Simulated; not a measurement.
# V8Ga20, a composed functional: a self-consistent calculation at fixed positions

Program: an electronic-structure code (development build), plane waves with its own PAW datasets. The cell is a slab in vacuum. It was generated, and needn't be a real material.

## Input

Lengths are in Å, energies in eV and positions fractional. Keys for the starting density, mixing and convergence are left out.

```yaml
crystal:
  lattice:
    - [2.65183, 0.0, 0.0]
    - [0.004688, -8.901987, 0.0]
    - [0.0, 0.0, 27.654422]
  atoms:
    - { symbol: V, position: [0.512033, 0.672412, 0.063969], spin: 2.0 }
    - { symbol: V, position: [0.553873, 0.681145, 0.384517], spin: 2.0 }
    - { symbol: V, position: [0.554087, 0.823703, 0.226798], spin: 2.0 }
    - { symbol: V, position: [0.574568, 0.820081, 0.543926], spin: 2.0 }
    - { symbol: V, position: [0.521843, 0.322832, 0.179651], spin: 2.0 }
    - { symbol: V, position: [0.569342, 0.32595, 0.501003], spin: 2.0 }
    - { symbol: V, position: [0.525764, 0.178543, 0.018824], spin: 2.0 }
    - { symbol: V, position: [0.559437, 0.176045, 0.337825], spin: 2.0 }
    - { symbol: Ga, position: [0.029353, 0.710232, 0.301115], spin: 0.0 }
    - { symbol: Ga, position: [0.089606, 0.716176, 0.62166], spin: 0.0 }
    - { symbol: Ga, position: [0.06759, 0.558722, 0.216201], spin: 0.0 }
    - { symbol: Ga, position: [0.085353, 0.572018, 0.536129], spin: 0.0 }
    - { symbol: Ga, position: [0.030867, 0.294474, 0.262446], spin: 0.0 }
    - { symbol: Ga, position: [0.075378, 0.286639, 0.582277], spin: 0.0 }
    - { symbol: Ga, position: [0.999267, 0.432649, 0.02561], spin: 0.0 }
    - { symbol: Ga, position: [0.043893, 0.445953, 0.347403], spin: 0.0 }
    - { symbol: Ga, position: [0.033641, 0.207157, 0.101643], spin: 0.0 }
    - { symbol: Ga, position: [0.047267, 0.200732, 0.425848], spin: 0.0 }
    - { symbol: Ga, position: [0.020373, 0.062325, 0.188647], spin: 0.0 }
    - { symbol: Ga, position: [0.060307, 0.061495, 0.506269], spin: 0.0 }
    - { symbol: Ga, position: [0.011855, 0.793448, 0.142062], spin: 0.0 }
    - { symbol: Ga, position: [0.067401, 0.79645, 0.459789], spin: 0.0 }
    - { symbol: Ga, position: [0.02152, 0.943544, 0.05433], spin: 0.0 }
    - { symbol: Ga, position: [0.056658, 0.950299, 0.376017], spin: 0.0 }
    - { symbol: Ga, position: [0.022318, 0.50209, 0.121193], spin: 0.0 }
    - { symbol: Ga, position: [0.100098, 0.503249, 0.441362], spin: 0.0 }
    - { symbol: Ga, position: [0.049648, 0.997648, 0.28154], spin: 0.0 }
    - { symbol: Ga, position: [0.049244, 0.996805, 0.603084], spin: 0.0 }
kpoints:
  mp_grid: { grid: [7, 2, 1], shift: [0.5, 0.0, 0.0] }
magnetization:
  spin_polarized: true
scf:
  occupations: { method: gaussian, width: 0.2442 }
hamiltonian:
  pseudopotentials: { kind: paw }
  xc: { exchange: { slater: 0.26, rpbe: 0.74 }, correlation: lda }
basis:
  ecutwfc: 420
```

## Result

- Free energy: -99215.9925 eV per cell, -3543.4283 eV per atom (its zero depends on the PAW datasets)
- Energy extrapolated to zero smearing: -99215.7404 eV per cell
- Valence electrons: 364
- k-points at the start of the run: 8
- Spin: collinear

Electrons near each atom are the smooth valence density's integral over a sphere (radii in Å: V 1.40, Ga 1.40). The spheres may overlap, only waves up to 11 Å⁻¹ are summed, and the values aren't ionic charges. The spin moments are the program's own, from other spheres that don't overlap.

| Atom | Electrons | Spin moment, μB |
|---|---|---|
| V 1 | 12.19 | -0.10 |
| V 2 | 12.43 | 0.00 |
| V 3 | 12.46 | 0.00 |
| V 4 | 12.47 | 0.00 |
| V 5 | 12.42 | -0.04 |
| V 6 | 12.40 | 0.00 |
| V 7 | 12.18 | 1.25 |
| V 8 | 12.41 | 0.00 |
| Ga 9 | 12.35 | 0.00 |
| Ga 10 | 12.05 | 0.00 |
| Ga 11 | 12.29 | 0.00 |
| Ga 12 | 12.31 | 0.00 |
| Ga 13 | 12.32 | 0.00 |
| Ga 14 | 12.05 | 0.00 |
| Ga 15 | 12.17 | -0.01 |
| Ga 16 | 12.27 | 0.00 |
| Ga 17 | 12.30 | -0.03 |
| Ga 18 | 12.28 | 0.00 |
| Ga 19 | 12.29 | 0.00 |
| Ga 20 | 12.31 | 0.00 |
| Ga 21 | 12.25 | 0.00 |
| Ga 22 | 12.32 | 0.00 |
| Ga 23 | 12.18 | 0.00 |
| Ga 24 | 12.34 | 0.00 |
| Ga 25 | 12.46 | 0.00 |
| Ga 26 | 12.42 | 0.00 |
| Ga 27 | 12.52 | 0.00 |
| Ga 28 | 12.18 | 0.00 |

Long-wave Fourier components of the smooth valence density, as its integral over the cell times exp(-iG·r), in electrons:

| h k l | d, Å | Re | Im |
|---|---|---|---|
| 0 0 1 | 27.654 | -66.1 | -149 |
| 0 0 2 | 13.827 | 47.1 | -50.2 |
| 0 0 3 | 9.218 | -12.9 | -3.61 |
| 0 1 0 | 8.902 | 2.25 | 0.58 |
| 0 1 1 | 8.474 | -11.8 | -10.3 |
| 0 1 -1 | 8.474 | -1.81 | -16.9 |
| 0 1 2 | 7.485 | -0.22 | -9.85 |
| 0 1 -2 | 7.485 | -12.9 | -6.68 |
| 0 0 4 | 6.914 | 1.21 | -44.0 |
| 0 1 3 | 6.404 | 5.54 | 14.1 |
| 0 1 -3 | 6.404 | 13.2 | -16.1 |
| 0 0 5 | 5.531 | 20.6 | -10.6 |
| 0 1 4 | 5.460 | 0.62 | -24.7 |
| 0 1 -4 | 5.460 | 0.85 | -6.55 |

This state isn't known to be the ground state.
